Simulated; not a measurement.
# Ge2Gd2Cu2, PBE0: a self-consistent calculation at fixed positions

Program: an electronic-structure code (development build), plane waves with its own PAW datasets. The cell is a known structure type with other elements put in, at an estimated volume. It was generated, and needn't be a real material.

## Input

Lengths are in Å, energies in eV and positions fractional. Keys for the starting density, mixing and convergence are left out.

```yaml
crystal:
  lattice:
    - [2.13993861, 3.70648132, 0.0]
    - [-2.13993861, 3.70648132, 0.0]
    - [0.0, 0.0, 7.86866724]
  atoms:
    - { symbol: Ge, position: [0.3333, 0.3334, 0.25], spin: 0.0 }
    - { symbol: Ge, position: [0.6666, 0.6667, 0.75], spin: 0.0 }
    - { symbol: Gd, position: [0.0, 0.0, 0.0], spin: 7.0 }
    - { symbol: Gd, position: [0.0, 0.0, 0.5], spin: 7.0 }
    - { symbol: Cu, position: [0.3333, 0.3334, 0.75], spin: 1.0 }
    - { symbol: Cu, position: [0.6666, 0.6667, 0.25], spin: 1.0 }
kpoints:
  mp_grid: { grid: [3, 3, 1], shift: [0, 0, 0] }
magnetization:
  spin_polarized: true
scf:
  occupations: { method: fermi_dirac }
hamiltonian:
  pseudopotentials: { kind: paw }
  xc: pbe0
basis:
  ecutwfc: 420
```

## Result

The hybrid ran on the mesh above. Its free energy and density were then corrected to a 5×5×3 mesh, by adding the change that a PBE run showed between the two meshes.

- Free energy: -40511.2668 eV per cell, -6751.8778 eV per atom (its zero depends on the PAW datasets)
- Valence electrons: 102
- k-points at the start of the run: 4
- Spin: collinear
- Total spin moment of the cell: about 14.3 μB

Electrons near each atom are the smooth valence density's integral over a sphere (radii in Å: Ge 1.40, Gd 1.40, Cu 1.40). The spheres may overlap, only waves up to 11 Å⁻¹ are summed, and the values aren't ionic charges. The spin moments are the program's own, from other spheres that don't overlap.

| Atom | Electrons | Spin moment, μB |
|---|---|---|
| Ge 1 | 13.06 | -0.04 |
| Ge 2 | 13.06 | -0.04 |
| Gd 3 | 15.64 | 7.17 |
| Gd 4 | 15.64 | 7.17 |
| Cu 5 | 18.64 | 0.03 |
| Cu 6 | 18.64 | 0.03 |

Long-wave Fourier components of the smooth valence density, as the integral over the cell of the density times exp(-iG·r), in electrons:

| h k l | d, Å | Re | Im |
|---|---|---|---|
| 0 0 2 | 3.934 | -29.4 | 0.00 |
| 0 1 0 | 3.707 | -2.51 | 0.01 |
| 1 0 0 | 3.707 | -2.51 | -0.01 |
| 1 1 0 | 3.707 | -2.50 | 0.00 |
| 0 1 1 | 3.353 | 8.63 | 0.00 |
| 0 1 -1 | 3.353 | -8.63 | 0.00 |
| 1 0 1 | 3.353 | 8.63 | 0.00 |
| 1 0 -1 | 3.353 | -8.63 | 0.00 |
| 1 1 1 | 3.353 | -8.63 | 0.00 |
| 1 1 -1 | 3.353 | 8.63 | 0.00 |
| 0 1 2 | 2.698 | 41.7 | -0.01 |
| 0 1 -2 | 2.698 | 41.7 | -0.01 |
| 1 0 2 | 2.698 | 41.7 | 0.01 |
| 1 0 -2 | 2.698 | 41.7 | 0.01 |

This state isn't known to be the ground state. The atoms' spin moments are those before the correction to the finer mesh.
